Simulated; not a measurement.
# GdB2Ru3, PBE: a self-consistent calculation at fixed positions

Program: an electronic-structure code (development build), plane waves with its own PAW datasets. The cell matches entry 4331424 of the Crystallography Open Database, at 1.001 times its volume per atom.

## Input

Lengths are in Å, energies in eV and positions fractional. Keys for the starting density, mixing and convergence are left out.

```yaml
crystal:
  lattice:
    - [5.494418, 0.0, 0.0]
    - [-2.747209, 4.758308, 0.0]
    - [0.0, 0.0, 3.024781]
  atoms:
    - { symbol: Gd, position: [0.0, 0.0, 0.0] }
    - { symbol: B, position: [0.3333, 0.6667, 0.0] }
    - { symbol: B, position: [0.6666, 0.3333, 0.0] }
    - { symbol: Ru, position: [0.5, 0.0, 0.5] }
    - { symbol: Ru, position: [0.5, 0.5, 0.5] }
    - { symbol: Ru, position: [0.0, 0.5, 0.5] }
kpoints:
  mp_grid: { grid: [4, 4, 6], shift: [0.0, 0.0, 0.5] }
magnetization:
  spin_polarized: false
scf:
  occupations: { method: fermi_dirac }
  lower_state_search: "off"
hamiltonian:
  pseudopotentials: { kind: paw }
  xc: pbe
basis:
  ecutwfc: 420
```

## Result

- Free energy: -27275.8630 eV per cell, -4545.9772 eV per atom (its zero depends on the PAW datasets)
- Energy extrapolated to zero smearing: -27275.4710 eV per cell
- Valence electrons: 72
- k-points at the start of the run: 21
- Spin: not polarised

Electrons near each atom are the smooth valence density's integral over a sphere (radii in Å: Gd 1.40, B 1.15, Ru 1.40). The spheres may overlap, only waves up to 11 Å⁻¹ are summed, and the values aren't ionic charges.

| Atom | Electrons |
|---|---|
| Gd 1 | 15.97 |
| B 2 | 3.17 |
| B 3 | 3.17 |
| Ru 4 | 15.50 |
| Ru 5 | 15.50 |
| Ru 6 | 15.50 |

Long-wave Fourier components of the smooth valence density, as its integral over the cell times exp(-iG·r), in electrons:

| h k l | d, Å | Re | Im |
|---|---|---|---|
| 0 1 0 | 4.758 | -1.01 | 0.00 |
| 1 0 0 | 4.758 | -1.01 | 0.00 |
| 1 -1 0 | 4.758 | -1.01 | 0.00 |
| 0 0 1 | 3.025 | -15.7 | 0.00 |
| 1 1 0 | 2.747 | 3.05 | 0.00 |
| 1 -2 0 | 2.747 | 3.05 | 0.00 |
| 2 -1 0 | 2.747 | 3.05 | 0.00 |
| 0 1 1 | 2.553 | 16.1 | 0.00 |
| 0 1 -1 | 2.553 | 16.1 | 0.00 |
| 1 0 1 | 2.553 | 16.1 | 0.00 |
| 1 0 -1 | 2.553 | 16.1 | 0.00 |
| 1 -1 1 | 2.553 | 16.1 | 0.00 |
| 1 -1 -1 | 2.553 | 16.1 | 0.00 |
| 0 2 0 | 2.379 | 29.7 | 0.00 |

This state isn't known to be the ground state.
